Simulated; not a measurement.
# TeGe, a composed functional +U: a self-consistent calculation at fixed positions

Program: an electronic-structure code (development build), plane waves with its own PAW datasets. The cell matches entry 1537615 of the Crystallography Open Database, at 1.063 times its volume per atom.

## Input

Lengths are in Å, energies in eV and positions fractional. Keys for the starting density, mixing and convergence are left out.

```yaml
crystal:
  lattice:
    - [0.0, 3.054589, 3.054589]
    - [3.054589, 0.0, 3.054589]
    - [3.054589, 3.054589, 0.0]
  atoms:
    - { symbol: Te, position: [0.5, 0.5, 0.5] }
    - { symbol: Ge, position: [0.0, 0.0, 0.0] }
kpoints:
  mp_grid: { grid: [5, 5, 5], shift: [0.0, 0.0, 0.0] }
magnetization:
  spin_polarized: false
scf:
  occupations: { method: methfessel_paxton, width: 0.161 }
  lower_state_search: "off"
hamiltonian:
  pseudopotentials: { kind: paw }
  xc: { exchange: r2scan, correlation: pbesol }
  hubbard:
    projectors: all-electron-ortho-atomic
    sites: [{ species: Te, l: p, u_eff: 7.27 }]
basis:
  ecutwfc: 500
```

## Result

- Free energy: -11308.1910 eV per cell, -5654.0955 eV per atom (its zero depends on the PAW datasets)
- Energy extrapolated to zero smearing: -11308.1910 eV per cell
- Valence electrons: 30
- k-points at the start of the run: 10
- Spin: not polarised

Electrons near each atom are the smooth valence density's integral over a sphere (radii in Å: Te 1.40, Ge 1.40). The spheres may overlap, only waves up to 11 Å⁻¹ are summed, and the values aren't ionic charges.

| Atom | Electrons |
|---|---|
| Te 1 | 14.26 |
| Ge 2 | 12.22 |

Eigenvalues of the Hubbard occupation matrices (for one spin):

- Te 1 5p: 0.77 0.77 0.77

Long-wave Fourier components of the smooth valence density, as its integral over the cell times exp(-iG·r), in electrons:

| h k l | d, Å | Re | Im |
|---|---|---|---|
| 0 0 1 | 3.527 | -0.47 | 0.00 |
| 0 1 0 | 3.527 | -0.47 | 0.00 |
| 1 0 0 | 3.527 | -0.47 | 0.00 |
| 1 1 1 | 3.527 | -0.47 | 0.00 |
| 0 1 1 | 3.055 | 19.2 | 0.00 |
| 1 0 1 | 3.055 | 19.2 | 0.00 |
| 1 1 0 | 3.055 | 19.2 | 0.00 |
| 0 1 -1 | 2.160 | 14.3 | 0.00 |
| 1 0 -1 | 2.160 | 14.3 | 0.00 |
| 1 1 2 | 2.160 | 14.3 | 0.00 |
| 1 2 1 | 2.160 | 14.3 | 0.00 |
| 1 -1 0 | 2.160 | 14.3 | 0.00 |
| 2 1 1 | 2.160 | 14.3 | 0.00 |
| 0 1 2 | 1.842 | 1.61 | 0.00 |

This state isn't known to be the ground state.
